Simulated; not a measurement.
# K2CdSe2O6, a composed functional: a self-consistent calculation at fixed positions

Program: an electronic-structure code (development build), plane waves with its own PAW datasets. The cell is strained, with displaced atoms. It was generated, and needn't be a real material.

## Input

Lengths are in Å, energies in eV and positions fractional. Keys for the starting density, mixing and convergence are left out.

```yaml
crystal:
  lattice:
    - [5.74602, 0.07377, -0.09008]
    - [-2.809123, 4.708631, 0.089793]
    - [-0.142453, -3.106387, 5.949313]
  atoms:
    - { symbol: K, position: [0.799126, 0.597693, 0.397644] }
    - { symbol: K, position: [0.189041, 0.379782, 0.577473] }
    - { symbol: Cd, position: [0.999036, 0.989649, 0.000446] }
    - { symbol: Se, position: [0.61325, 0.226653, 0.854231] }
    - { symbol: Se, position: [0.370767, 0.759388, 0.138736] }
    - { symbol: O, position: [0.717817, 0.009311, 0.749122] }
    - { symbol: O, position: [0.731438, 0.478318, 0.767147] }
    - { symbol: O, position: [0.282978, 0.034423, 0.763132] }
    - { symbol: O, position: [0.250357, 0.98433, 0.241924] }
    - { symbol: O, position: [0.727475, 0.984293, 0.229053] }
    - { symbol: O, position: [0.270671, 0.5378, 0.241282] }
kpoints:
  mp_grid: { grid: [4, 4, 3], shift: [0.5, 0.5, 0.0] }
magnetization:
  spin_polarized: false
scf:
  occupations: { method: gaussian, width: 0.0652 }
  lower_state_search: "off"
hamiltonian:
  pseudopotentials: { kind: paw }
  xc: { exchange: r2scan, correlation: pbe }
basis:
  ecutwfc: 500
```

## Result

- Free energy: -25717.6180 eV per cell, -2337.9653 eV per atom (its zero depends on the PAW datasets)
- Energy extrapolated to zero smearing: -25717.6180 eV per cell
- Valence electrons: 106
- k-points at the start of the run: 24
- Spin: not polarised

Electrons near each atom are the smooth valence density's integral over a sphere (radii in Å: K 1.40, Cd 1.40, Se 1.40, O 0.95). The spheres may overlap, only waves up to 11 Å⁻¹ are summed, and the values aren't ionic charges.

| Atom | Electrons |
|---|---|
| K 1 | 7.87 |
| K 2 | 7.87 |
| Cd 3 | 18.74 |
| Se 4 | 18.70 |
| Se 5 | 18.00 |
| O 6 | 6.01 |
| O 7 | 6.03 |
| O 8 | 5.96 |
| O 9 | 5.89 |
| O 10 | 5.83 |
| O 11 | 6.11 |

Long-wave Fourier components of the smooth valence density, as its integral over the cell times exp(-iG·r), in electrons:

| h k l | d, Å | Re | Im |
|---|---|---|---|
| 0 0 1 | 5.976 | 25.2 | -0.61 |
| 1 0 0 | 4.769 | -2.06 | -0.66 |
| 1 -1 0 | 4.732 | -1.68 | -1.48 |
| 0 1 -1 | 4.564 | -1.76 | 0.81 |
| 1 0 -1 | 4.381 | 18.2 | 2.24 |
| 0 1 0 | 4.227 | 19.1 | 0.54 |
| 1 -1 1 | 4.203 | 16.9 | -1.85 |
| 1 -1 -1 | 3.357 | -15.2 | -0.97 |
| 1 0 1 | 3.300 | -15.3 | -2.24 |
| 0 1 -2 | 3.226 | -15.2 | 2.15 |
| 0 0 2 | 2.988 | -13.2 | -0.07 |
| 1 0 -2 | 2.933 | 43.5 | -0.71 |
| 0 1 1 | 2.888 | 43.8 | 3.27 |
| 2 -1 0 | 2.871 | 35.2 | -0.65 |

This state isn't known to be the ground state.
